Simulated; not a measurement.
# SnAs, r2SCAN: a self-consistent calculation at fixed positions

Program: an electronic-structure code (development build), plane waves with its own PAW datasets. The cell is a known structure type with other elements put in, then strained and with its atoms displaced. It was generated, and needn't be a real material.

## Input

Lengths are in Å, energies in eV and positions fractional. Keys for the starting density, mixing and convergence are left out.

```yaml
crystal:
  lattice:
    - [-0.065715, 3.984019, -0.003909]
    - [3.933487, -0.065715, -0.041357]
    - [1.966072, 1.962194, -3.065946]
  atoms:
    - { symbol: Sn, position: [0.024671, 0.010425, 0.96548] }
    - { symbol: As, position: [0.427869, 0.408141, 0.13448] }
kpoints:
  mp_grid: { grid: [5, 6, 6], shift: [0.0, 0.0, 0.0] }
magnetization:
  spin_polarized: false
scf:
  occupations: { method: cold, width: 0.0467 }
  lower_state_search: "off"
hamiltonian:
  pseudopotentials: { kind: paw }
  xc: r2scan
basis:
  ecutwfc: 500
```

## Result

- Free energy: -10903.1835 eV per cell, -5451.5917 eV per atom (its zero depends on the PAW datasets)
- Energy extrapolated to zero smearing: -10903.1837 eV per cell
- Valence electrons: 29
- k-points at the start of the run: 92
- Spin: not polarised

Electrons near each atom are the smooth valence density's integral over a sphere (radii in Å: Sn 1.40, As 1.40). The spheres may overlap, only waves up to 11 Å⁻¹ are summed, and the values aren't ionic charges.

| Atom | Electrons |
|---|---|
| Sn 1 | 12.24 |
| As 2 | 14.14 |

Long-wave Fourier components of the smooth valence density, as its integral over the cell times exp(-iG·r), in electrons:

| h k l | d, Å | Re | Im |
|---|---|---|---|
| 1 0 1 | 3.336 | -1.12 | 4.65 |
| 0 1 1 | 3.334 | -1.64 | 4.18 |
| 1 0 0 | 3.329 | -0.94 | -6.05 |
| 0 1 0 | 3.271 | -0.21 | -6.35 |
| 0 0 1 | 3.043 | 14.8 | -5.89 |
| 1 -1 0 | 2.845 | 17.4 | -1.89 |
| 1 1 1 | 2.752 | 16.9 | 1.73 |
| 1 -1 -1 | 2.092 | 10.9 | 3.24 |
| 1 -1 1 | 2.064 | 9.56 | -5.36 |
| 1 1 2 | 2.058 | 11.1 | -3.33 |
| 1 1 0 | 2.025 | 8.87 | 4.99 |
| 2 0 1 | 1.991 | 12.2 | -0.05 |
| 0 2 1 | 1.966 | 11.7 | 2.55 |
| 0 1 2 | 1.818 | 1.40 | 7.31 |

This state isn't known to be the ground state.
